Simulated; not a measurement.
# Se4Mo2, PBE: a self-consistent calculation at fixed positions

Program: an electronic-structure code (development build), plane waves with its own PAW datasets. The cell is a known structure type with other elements put in, at an estimated volume. It was generated, and needn't be a real material.

## Input

Lengths are in Å, energies in eV and positions fractional. Keys for the starting density, mixing and convergence are left out.

```yaml
crystal:
  lattice:
    - [3.882952, 0.0, 0.0]
    - [0.0, 3.882952, 0.0]
    - [0.0, 0.0, 7.922171]
  atoms:
    - { symbol: Se, position: [0.0, 0.0, 0.0] }
    - { symbol: Se, position: [0.5, 0.5, 0.0] }
    - { symbol: Se, position: [0.5, 0.0, 0.63] }
    - { symbol: Se, position: [0.0, 0.5, 0.37] }
    - { symbol: Mo, position: [0.5, 0.0, 0.27] }
    - { symbol: Mo, position: [0.0, 0.5, 0.73] }
kpoints:
  mp_grid: { grid: [5, 5, 3], shift: [0.0, 0.0, 0.5] }
magnetization:
  spin_polarized: false
scf:
  occupations: { method: fermi_dirac }
  lower_state_search: "off"
hamiltonian:
  pseudopotentials: { kind: paw }
  xc: pbe
basis:
  ecutwfc: 420
```

## Result

- Free energy: -31786.0612 eV per cell, -5297.6769 eV per atom (its zero depends on the PAW datasets)
- Energy extrapolated to zero smearing: -31785.8912 eV per cell
- Valence electrons: 92
- k-points at the start of the run: 12
- Spin: not polarised

Electrons near each atom are the smooth valence density's integral over a sphere (radii in Å: Se 1.40, Mo 1.40). The spheres may overlap, only waves up to 11 Å⁻¹ are summed, and the values aren't ionic charges.

| Atom | Electrons |
|---|---|
| Se 1 | 15.02 |
| Se 2 | 15.02 |
| Se 3 | 14.98 |
| Se 4 | 14.98 |
| Mo 5 | 12.26 |
| Mo 6 | 12.26 |

Long-wave Fourier components of the smooth valence density, as its integral over the cell times exp(-iG·r), in electrons:

| h k l | d, Å | Re | Im |
|---|---|---|---|
| 0 0 1 | 7.922 | 6.19 | 0.00 |
| 0 0 2 | 3.961 | 4.74 | 0.00 |
| 0 1 1 | 3.487 | 0.00 | -0.22 |
| 0 1 -1 | 3.487 | 0.00 | 0.22 |
| 1 0 1 | 3.487 | 0.00 | 0.22 |
| 1 0 -1 | 3.487 | 0.00 | -0.22 |
| 0 1 2 | 2.773 | 0.00 | -17.1 |
| 0 1 -2 | 2.773 | 0.00 | 17.1 |
| 1 0 2 | 2.773 | 0.00 | 17.1 |
| 1 0 -2 | 2.773 | 0.00 | -17.1 |
| 1 1 0 | 2.746 | -13.9 | 0.00 |
| 1 -1 0 | 2.746 | -13.9 | 0.00 |
| 0 0 3 | 2.641 | 39.9 | 0.00 |
| 1 1 1 | 2.594 | 34.6 | 0.00 |

This state isn't known to be the ground state.
